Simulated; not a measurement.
# Co4O8, PBE: a self-consistent calculation at fixed positions

Program: an electronic-structure code (development build), plane waves with its own PAW datasets. The cell is strained, with displaced atoms. It was generated, and needn't be a real material.

## Input

Lengths are in Å, energies in eV and positions fractional. Keys for the starting density, mixing and convergence are left out.

```yaml
crystal:
  lattice:
    - [4.874284, 2.822867, 0.050683]
    - [4.941553, -2.938082, 0.001012]
    - [0.612536, -0.046715, -4.581499]
  atoms:
    - { symbol: Co, position: [0.170472, 0.205505, 0.789611] }
    - { symbol: Co, position: [0.200496, 0.667977, 0.799838] }
    - { symbol: Co, position: [0.683119, 0.184697, 0.79664] }
    - { symbol: Co, position: [0.69495, 0.682711, 0.792071] }
    - { symbol: O, position: [0.3584, 0.34308, 0.558391] }
    - { symbol: O, position: [0.364815, 0.86366, 0.561833] }
    - { symbol: O, position: [0.857345, 0.369061, 0.539276] }
    - { symbol: O, position: [0.872437, 0.877364, 0.568443] }
    - { symbol: O, position: [0.001658, 0.016678, 0.009431] }
    - { symbol: O, position: [0.01161, 0.483125, 0.985693] }
    - { symbol: O, position: [0.496905, 0.013035, 0.023608] }
    - { symbol: O, position: [0.477856, 0.522307, 0.972803] }
kpoints:
  mp_grid: { grid: [4, 4, 4], shift: [0.5, 0.5, 0.5] }
magnetization:
  spin_polarized: false
scf:
  occupations: { method: fermi_dirac }
  lower_state_search: "off"
hamiltonian:
  pseudopotentials: { kind: paw }
  xc: pbe
basis:
  ecutwfc: 420
```

## Result

- Free energy: -25032.5533 eV per cell, -2086.0461 eV per atom (its zero depends on the PAW datasets)
- Energy extrapolated to zero smearing: -25032.3325 eV per cell
- Valence electrons: 116
- k-points at the start of the run: 32
- Spin: not polarised

Electrons near each atom are the smooth valence density's integral over a sphere (radii in Å: Co 1.39, O 0.95). The spheres may overlap, only waves up to 11 Å⁻¹ are summed, and the values aren't ionic charges.

| Atom | Electrons |
|---|---|
| Co 1 | 18.11 |
| Co 2 | 18.11 |
| Co 3 | 17.52 |
| Co 4 | 17.39 |
| O 5 | 5.56 |
| O 6 | 5.50 |
| O 7 | 5.49 |
| O 8 | 5.52 |
| O 9 | 5.54 |
| O 10 | 5.70 |
| O 11 | 5.51 |
| O 12 | 5.75 |

Long-wave Fourier components of the smooth valence density, as the integral over the cell of the density times exp(-iG·r), in electrons:

| h k l | d, Å | Re | Im |
|---|---|---|---|
| 0 1 0 | 5.003 | -2.53 | -2.85 |
| 1 0 0 | 4.912 | 0.76 | -1.07 |
| 1 1 0 | 4.867 | -1.29 | 0.50 |
| 0 0 1 | 4.584 | 17.1 | 63.2 |
| 1 1 1 | 3.571 | -0.82 | 0.56 |
| 0 1 1 | 3.524 | -0.60 | -4.16 |
| 1 0 1 | 3.437 | 0.14 | -0.71 |
| 1 0 -1 | 3.272 | -0.07 | -1.43 |
| 0 1 -1 | 3.252 | -2.00 | 4.15 |
| 1 1 -1 | 3.144 | 1.83 | 1.56 |
| 1 -1 0 | 2.880 | -0.18 | 5.44 |
| 1 2 0 | 2.853 | 1.53 | 3.10 |
| 2 1 0 | 2.802 | -0.23 | -2.64 |
| 1 2 1 | 2.564 | -1.76 | 0.16 |

This state isn't known to be the ground state. Spin polarisation was switched off, and a magnetic state may lie much lower.
